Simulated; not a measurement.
# H2BaGa2TaPtF6, r2SCAN: a self-consistent calculation at fixed positions

Program: an electronic-structure code (development build), plane waves with its own PAW datasets. The cell is a stack of two films. It was generated, and needn't be a real material.

## Input

Lengths are in Å, energies in eV and positions fractional. Keys for the starting density, mixing and convergence are left out.

```yaml
crystal:
  lattice:
    - [4.736423, -0.10393, -0.098427]
    - [2.484987, -5.706405, -0.021486]
    - [-0.155258, -0.038925, 7.925244]
  atoms:
    - { symbol: H, position: [0.705193, 0.846857, 0.253254] }
    - { symbol: H, position: [0.926263, 0.43752, 0.11846] }
    - { symbol: Ba, position: [0.300606, 0.647519, 0.165578] }
    - { symbol: Ga, position: [0.60399, 0.048385, 0.139305] }
    - { symbol: Ga, position: [0.001072, 0.231881, 0.260068] }
    - { symbol: Ta, position: [0.563752, 0.013448, 0.623028] }
    - { symbol: Pt, position: [0.92194, 0.308484, 0.88636] }
    - { symbol: F, position: [0.737752, 0.120771, 0.745131] }
    - { symbol: F, position: [0.866574, 0.85967, 0.468771] }
    - { symbol: F, position: [0.423129, 0.857338, 0.457747] }
    - { symbol: F, position: [0.285602, 0.149123, 0.746242] }
    - { symbol: F, position: [0.756767, 0.717513, 0.730509] }
    - { symbol: F, position: [0.445309, 0.307513, 0.479695] }
kpoints:
  mp_grid: { grid: [4, 3, 3], shift: [0.0, 0.5, 0.5] }
magnetization:
  spin_polarized: false
scf:
  occupations: { method: fermi_dirac }
  lower_state_search: "off"
hamiltonian:
  pseudopotentials: { kind: paw }
  xc: r2scan
basis:
  ecutwfc: 500
```

## Result

- Free energy: -40912.8708 eV per cell, -3147.1439 eV per atom (its zero depends on the PAW datasets)
- Energy extrapolated to zero smearing: -40912.8060 eV per cell
- Valence electrons: 111
- k-points at the start of the run: 19
- Spin: not polarised

Electrons near each atom are the smooth valence density's integral over a sphere (radii in Å: H 0.66, Ba 1.40, Ga 1.40, Ta 1.40, Pt 1.40, F 0.96). The spheres may overlap, only waves up to 11 Å⁻¹ are summed, and the values aren't ionic charges.

| Atom | Electrons |
|---|---|
| H 1 | 0.76 |
| H 2 | 0.69 |
| Ba 3 | 7.35 |
| Ga 4 | 12.17 |
| Ga 5 | 11.98 |
| Ta 6 | 14.73 |
| Pt 7 | 17.04 |
| F 8 | 7.20 |
| F 9 | 6.85 |
| F 10 | 6.83 |
| F 11 | 7.17 |
| F 12 | 6.79 |
| F 13 | 6.74 |

Long-wave Fourier components of the smooth valence density, as its integral over the cell times exp(-iG·r), in electrons:

| h k l | d, Å | Re | Im |
|---|---|---|---|
| 0 0 1 | 7.920 | -4.80 | 4.75 |
| 0 1 0 | 5.650 | 25.3 | -23.4 |
| 0 1 1 | 4.624 | -6.69 | -11.2 |
| 0 1 -1 | 4.576 | -17.1 | -15.5 |
| 1 1 0 | 4.432 | -17.1 | -2.58 |
| 1 0 0 | 4.298 | -3.61 | 18.4 |
| 0 0 2 | 3.960 | -14.0 | -4.39 |
| 1 1 -1 | 3.924 | 4.81 | -1.81 |
| 1 0 -1 | 3.845 | 25.8 | 4.60 |
| 1 1 1 | 3.813 | 9.48 | -23.0 |
| 1 0 1 | 3.714 | 4.14 | 3.06 |
| 0 1 2 | 3.260 | 5.11 | -3.02 |
| 0 1 -2 | 3.226 | -13.6 | 26.0 |
| 1 2 0 | 3.010 | -24.1 | 9.79 |

This state isn't known to be the ground state.
